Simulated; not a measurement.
# In4Au2Ca2, a composed functional: a self-consistent calculation at fixed positions

Program: an electronic-structure code (development build), plane waves with its own PAW datasets. The cell matches entry 1510060 of the Crystallography Open Database, at 1.023 times its volume per atom.

## Input

Lengths are in Å, energies in eV and positions fractional. Keys for the starting density, mixing and convergence are left out.

```yaml
crystal:
  lattice:
    - [2.29930856, 5.41535409, 0.0]
    - [2.29930856, -5.41535409, 0.0]
    - [0.0, 0.0, -7.65535978]
  atoms:
    - { symbol: In, position: [0.36418, 0.63582, 0.94871] }
    - { symbol: In, position: [0.63582, 0.36418, 0.44871] }
    - { symbol: In, position: [0.63582, 0.36418, 0.05129] }
    - { symbol: In, position: [0.36418, 0.63582, 0.55129] }
    - { symbol: Au, position: [0.78843, 0.21157, 0.75] }
    - { symbol: Au, position: [0.21157, 0.78843, 0.25] }
    - { symbol: Ca, position: [0.07451, 0.92549, 0.75] }
    - { symbol: Ca, position: [0.92549, 0.07451, 0.25] }
kpoints:
  mp_grid: { grid: [3, 3, 1], shift: [0, 0, 0] }
magnetization:
  spin_polarized: false
scf:
  occupations: { method: fermi_dirac }
hamiltonian:
  pseudopotentials: { kind: paw }
  xc:
    exchange: pbe
    correlation: pbe
    exx: { coeff: 0.143, omega: 0.279 }
basis:
  ecutwfc: 420
```

## Result

The hybrid ran on the mesh above. Its free energy and density were then corrected to a 4×4×3 mesh, by adding the change that a PBE run showed between the two meshes.

- Free energy: -52341.3489 eV per cell, -6542.6686 eV per atom (its zero depends on the PAW datasets)
- Valence electrons: 110
- k-points at the start of the run: 4
- Spin: not polarised

Electrons near each atom are the smooth valence density's integral over a sphere (radii in Å: In 1.40, Au 1.40, Ca 1.40). The spheres may overlap, only waves up to 11 Å⁻¹ are summed, and the values aren't ionic charges.

| Atom | Electrons |
|---|---|
| In 1 | 11.50 |
| In 2 | 11.50 |
| In 3 | 11.50 |
| In 4 | 11.50 |
| Au 5 | 17.92 |
| Au 6 | 17.92 |
| Ca 7 | 8.40 |
| Ca 8 | 8.40 |

Long-wave Fourier components of the smooth valence density, as its integral over the cell times exp(-iG·r), in electrons:

| h k l | d, Å | Re | Im |
|---|---|---|---|
| 1 -1 0 | 5.415 | -25.2 | 0.00 |
| 1 -1 1 | 4.421 | -14.7 | 0.00 |
| 1 -1 -1 | 4.421 | 14.7 | 0.00 |
| 1 0 0 | 4.233 | -5.67 | 0.00 |
| 0 1 0 | 4.233 | -5.67 | 0.00 |
| 0 0 2 | 3.828 | -12.3 | 0.00 |
| 1 0 1 | 3.704 | -12.4 | 0.00 |
| 1 0 -1 | 3.704 | 12.4 | 0.00 |
| 0 1 1 | 3.704 | 12.4 | 0.00 |
| 0 1 -1 | 3.704 | -12.4 | 0.00 |
| 1 -1 2 | 3.126 | 11.3 | 0.00 |
| 1 -1 -2 | 3.126 | 11.3 | 0.00 |
| 2 -1 0 | 2.840 | 11.0 | 0.00 |
| 1 -2 0 | 2.840 | 11.0 | 0.00 |

This state isn't known to be the ground state.
